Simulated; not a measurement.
# Pr2O4, PBE: a self-consistent calculation at fixed positions

Program: an electronic-structure code (development build), plane waves with its own PAW datasets. The cell is a known structure type with other elements put in, at an estimated volume. It was generated, and needn't be a real material.

## Input

Lengths are in Å, energies in eV and positions fractional. Keys for the starting density, mixing and convergence are left out.

```yaml
crystal:
  lattice:
    - [2.6449193, 2.6449193, 0.0]
    - [-2.6449193, 2.6449193, 0.0]
    - [0.0, 0.0, 5.2898386]
  atoms:
    - { symbol: Pr, position: [0.0, 0.0, 0.0], spin: 1.0 }
    - { symbol: Pr, position: [0.5, 0.5, 0.5], spin: 1.0 }
    - { symbol: O, position: [0.5, 0.0, 0.25] }
    - { symbol: O, position: [0.0, 0.5, 0.75] }
    - { symbol: O, position: [0.5, 0.0, 0.75] }
    - { symbol: O, position: [0.0, 0.5, 0.25] }
kpoints:
  mp_grid: { grid: [5, 5, 4], shift: [0.0, 0.0, 0.0] }
magnetization:
  spin_polarized: true
scf:
  occupations: { method: fermi_dirac }
hamiltonian:
  pseudopotentials: { kind: paw }
  xc: pbe
basis:
  ecutwfc: 420
```

## Result

- Free energy: -16148.0630 eV per cell, -2691.3438 eV per atom (its zero depends on the PAW datasets)
- Energy extrapolated to zero smearing: -16147.8929 eV per cell
- Valence electrons: 50
- k-points at the start of the run: 18
- Spin: collinear
- Total spin moment of the cell: about 2.0 μB

Electrons near each atom are the smooth valence density's integral over a sphere (radii in Å: Pr 1.40, O 0.95). The spheres may overlap, only waves up to 11 Å⁻¹ are summed, and the values aren't ionic charges. The spin moments are the program's own, from other spheres that don't overlap.

| Atom | Electrons | Spin moment, μB |
|---|---|---|
| Pr 1 | 10.71 | 1.09 |
| Pr 2 | 10.71 | 1.09 |
| O 3 | 5.72 | -0.08 |
| O 4 | 5.72 | -0.08 |
| O 5 | 5.72 | -0.08 |
| O 6 | 5.72 | -0.08 |

Long-wave Fourier components of the smooth valence density, as its integral over the cell times exp(-iG·r), in electrons:

| h k l | d, Å | Re | Im |
|---|---|---|---|
| 0 1 1 | 3.054 | 11.5 | 0.00 |
| 0 1 -1 | 3.054 | 11.5 | 0.00 |
| 1 0 1 | 3.054 | 11.5 | 0.00 |
| 1 0 -1 | 3.054 | 11.5 | 0.00 |
| 0 0 2 | 2.645 | -7.46 | 0.00 |
| 1 1 0 | 2.645 | -7.45 | 0.00 |
| 1 -1 0 | 2.645 | -7.45 | 0.00 |
| 0 2 0 | 1.870 | 14.6 | 0.00 |
| 1 1 2 | 1.870 | 14.6 | 0.00 |
| 1 1 -2 | 1.870 | 14.6 | 0.00 |
| 1 -1 2 | 1.870 | 14.6 | 0.00 |
| 1 -1 -2 | 1.870 | 14.6 | 0.00 |
| 2 0 0 | 1.870 | 14.6 | 0.00 |
| 0 1 3 | 1.595 | 1.55 | 0.00 |

This state isn't known to be the ground state. An open f shell has many self-consistent states, and a run often ends in a higher one.
